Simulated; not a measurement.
# Pb2O6Zr2HoRh3B, PBE: a self-consistent calculation at fixed positions

Program: an electronic-structure code (development build), plane waves with its own PAW datasets. The cell is a stack of two films. It was generated, and needn't be a real material.

## Input

Lengths are in Å, energies in eV and positions fractional. Keys for the starting density, mixing and convergence are left out.

```yaml
crystal:
  lattice:
    - [4.263423, 0.061518, -0.032085]
    - [0.058981, 4.147458, 0.069864]
    - [-0.102791, 0.223763, 13.328005]
  atoms:
    - { symbol: Pb, position: [0.095324, 0.611945, 0.084608] }
    - { symbol: Pb, position: [0.09041, 0.590874, 0.398617] }
    - { symbol: O, position: [0.599144, 0.639221, 0.227072] }
    - { symbol: O, position: [0.588803, 0.627739, 0.54286] }
    - { symbol: O, position: [0.072258, 0.122388, 0.231571] }
    - { symbol: O, position: [0.059927, 0.121054, 0.535121] }
    - { symbol: O, position: [0.58816, 0.117028, 0.07597] }
    - { symbol: O, position: [0.573648, 0.118574, 0.39045] }
    - { symbol: Zr, position: [0.579268, 0.147675, 0.239191] }
    - { symbol: Zr, position: [0.572069, 0.120379, 0.540488] }
    - { symbol: Ho, position: [0.960709, 0.492492, 0.726856] }
    - { symbol: Rh, position: [0.466842, 0.478095, 0.888662] }
    - { symbol: Rh, position: [0.450381, 0.997365, 0.736625] }
    - { symbol: Rh, position: [0.972744, 0.993141, 0.88524] }
    - { symbol: B, position: [0.471928, 0.999584, 0.888126] }
kpoints:
  mp_grid: { grid: [4, 4, 2], shift: [0.0, 0.0, 0.0] }
magnetization:
  spin_polarized: false
scf:
  occupations: { method: fermi_dirac }
  lower_state_search: "off"
hamiltonian:
  pseudopotentials: { kind: paw }
  xc: pbe
basis:
  ecutwfc: 420
```

## Result

- Free energy: -66274.0826 eV per cell, -4418.2722 eV per atom (its zero depends on the PAW datasets)
- Energy extrapolated to zero smearing: -66273.6555 eV per cell
- Valence electrons: 163
- k-points at the start of the run: 20
- Spin: not polarised

Electrons near each atom are the smooth valence density's integral over a sphere (radii in Å: Pb 1.40, O 0.95, Zr 1.40, Ho 1.40, Rh 1.40, B 1.15). The spheres may overlap, only waves up to 11 Å⁻¹ are summed, and the values aren't ionic charges.

| Atom | Electrons |
|---|---|
| Pb 1 | 11.73 |
| Pb 2 | 11.73 |
| O 3 | 5.69 |
| O 4 | 5.69 |
| O 5 | 5.65 |
| O 6 | 5.66 |
| O 7 | 5.48 |
| O 8 | 5.74 |
| Zr 9 | 10.42 |
| Zr 10 | 10.47 |
| Ho 11 | 18.95 |
| Rh 12 | 16.34 |
| Rh 13 | 16.41 |
| Rh 14 | 16.29 |
| B 15 | 3.22 |

Long-wave Fourier components of the smooth valence density, as its integral over the cell times exp(-iG·r), in electrons:

| h k l | d, Å | Re | Im |
|---|---|---|---|
| 0 0 1 | 13.321 | 4.25 | 21.4 |
| 0 0 2 | 6.660 | -16.7 | 12.2 |
| 0 0 3 | 4.440 | -18.4 | -2.32 |
| 1 0 0 | 4.262 | -4.95 | 2.40 |
| 0 1 0 | 4.144 | 2.41 | -8.60 |
| 1 0 -1 | 4.078 | 2.20 | -7.17 |
| 1 0 1 | 4.040 | 3.84 | -1.68 |
| 0 1 1 | 3.996 | -3.14 | 3.80 |
| 0 1 -1 | 3.920 | -1.11 | 5.53 |
| 1 0 -2 | 3.616 | -4.52 | -2.99 |
| 0 1 2 | 3.574 | -0.67 | 3.62 |
| 1 0 2 | 3.564 | 3.84 | -2.21 |
| 0 1 -2 | 3.466 | 0.40 | 2.02 |
| 0 0 4 | 3.330 | 5.88 | 6.92 |

This state isn't known to be the ground state.
